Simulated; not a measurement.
# Ti4As4O12, PBE +U: a self-consistent calculation at fixed positions

Program: an electronic-structure code (development build), plane waves with its own PAW datasets. The cell is a known structure type with other elements put in, at an estimated volume. It was generated, and needn't be a real material.

## Input

Lengths are in Å, energies in eV and positions fractional. Keys for the starting density, mixing and convergence are left out.

```yaml
crystal:
  lattice:
    - [2.44136541, 4.22856941, 0.0]
    - [-4.88273081, 8.45713883, 0.0]
    - [0.0, -2.81904561, 4.70521576]
  atoms:
    - { symbol: Ti, position: [0.0, 0.0, 0.0] }
    - { symbol: Ti, position: [0.0, 0.5, 0.0] }
    - { symbol: Ti, position: [0.5, 0.25, 0.5] }
    - { symbol: Ti, position: [0.5, 0.75, 0.5] }
    - { symbol: As, position: [0.25, 0.125, 0.75] }
    - { symbol: As, position: [0.25, 0.625, 0.75] }
    - { symbol: As, position: [0.75, 0.375, 0.25] }
    - { symbol: As, position: [0.75, 0.875, 0.25] }
    - { symbol: O, position: [0.539, 0.4805, 0.75] }
    - { symbol: O, position: [0.539, 0.9805, 0.75] }
    - { symbol: O, position: [0.25, 0.2695, 0.75] }
    - { symbol: O, position: [0.25, 0.7695, 0.75] }
    - { symbol: O, position: [0.961, 0.125, 0.75] }
    - { symbol: O, position: [0.961, 0.625, 0.75] }
    - { symbol: O, position: [0.461, 0.0195, 0.25] }
    - { symbol: O, position: [0.461, 0.5195, 0.25] }
    - { symbol: O, position: [0.75, 0.2305, 0.25] }
    - { symbol: O, position: [0.75, 0.7305, 0.25] }
    - { symbol: O, position: [0.039, 0.375, 0.25] }
    - { symbol: O, position: [0.039, 0.875, 0.25] }
kpoints:
  mp_grid: { grid: [5, 3, 4], shift: [0.5, 0.5, 0.0] }
magnetization:
  spin_polarized: true
scf:
  occupations: { method: fermi_dirac }
hamiltonian:
  pseudopotentials: { kind: paw }
  xc: pbe
  hubbard:
    projectors: all-electron-ortho-atomic
    sites: [{ species: Ti, l: d, u_eff: 4.89 }]
basis:
  ecutwfc: 420
```

## Result

- Free energy: -36178.8646 eV per cell, -1808.9432 eV per atom (its zero depends on the PAW datasets)
- Energy extrapolated to zero smearing: -36178.7751 eV per cell
- Valence electrons: 180
- k-points at the start of the run: 31 (the crystal's symmetry wasn't imposed)
- Spin: collinear
- Total spin moment of the cell: about 0.0 μB

Electrons near each atom are the smooth valence density's integral over a sphere (radii in Å: Ti 1.40, As 1.40, O 0.95). The spheres may overlap, only waves up to 11 Å⁻¹ are summed, and the values aren't ionic charges. The spin moments are the program's own, from other spheres that don't overlap.

| Atom | Electrons | Spin moment, μB |
|---|---|---|
| Ti 1 | 11.39 | 1.37 |
| Ti 2 | 11.39 | 1.37 |
| Ti 3 | 11.39 | -1.37 |
| Ti 4 | 11.39 | -1.37 |
| As 5 | 20.41 | 0.00 |
| As 6 | 20.41 | 0.00 |
| As 7 | 20.41 | 0.00 |
| As 8 | 20.41 | 0.00 |
| O 9 | 6.37 | 0.00 |
| O 10 | 6.37 | 0.00 |
| O 11 | 6.37 | 0.00 |
| O 12 | 6.37 | 0.00 |
| O 13 | 6.37 | 0.00 |
| O 14 | 6.37 | 0.00 |
| O 15 | 6.37 | 0.00 |
| O 16 | 6.37 | 0.00 |
| O 17 | 6.37 | 0.00 |
| O 18 | 6.37 | 0.00 |
| O 19 | 6.37 | 0.00 |
| O 20 | 6.37 | 0.00 |

Long-wave Fourier components of the smooth valence density, as its integral over the cell times exp(-iG·r), in electrons:

| h k l | d, Å | Re | Im |
|---|---|---|---|
| 1 2 0 | 3.627 | -20.6 | 0.00 |
| 0 2 -1 | 3.627 | -20.6 | 0.00 |
| 1 0 -1 | 3.627 | -20.6 | 0.00 |
| 1 0 1 | 2.709 | 73.0 | 0.00 |
| 0 2 1 | 2.709 | 73.0 | 0.00 |
| 1 2 -2 | 2.709 | 73.0 | 0.00 |
| 1 4 -1 | 2.441 | 37.8 | 0.00 |
| 2 2 -1 | 2.441 | 37.8 | 0.00 |
| 1 -2 0 | 2.441 | 37.8 | 0.00 |
| 0 0 2 | 2.353 | -53.8 | 0.00 |
| 1 4 0 | 2.167 | -33.2 | 0.00 |
| 2 2 0 | 2.167 | 33.2 | 0.00 |
| 1 4 -2 | 2.167 | 33.2 | 0.00 |
| 2 2 -2 | 2.167 | -33.2 | 0.00 |

This state isn't known to be the ground state.
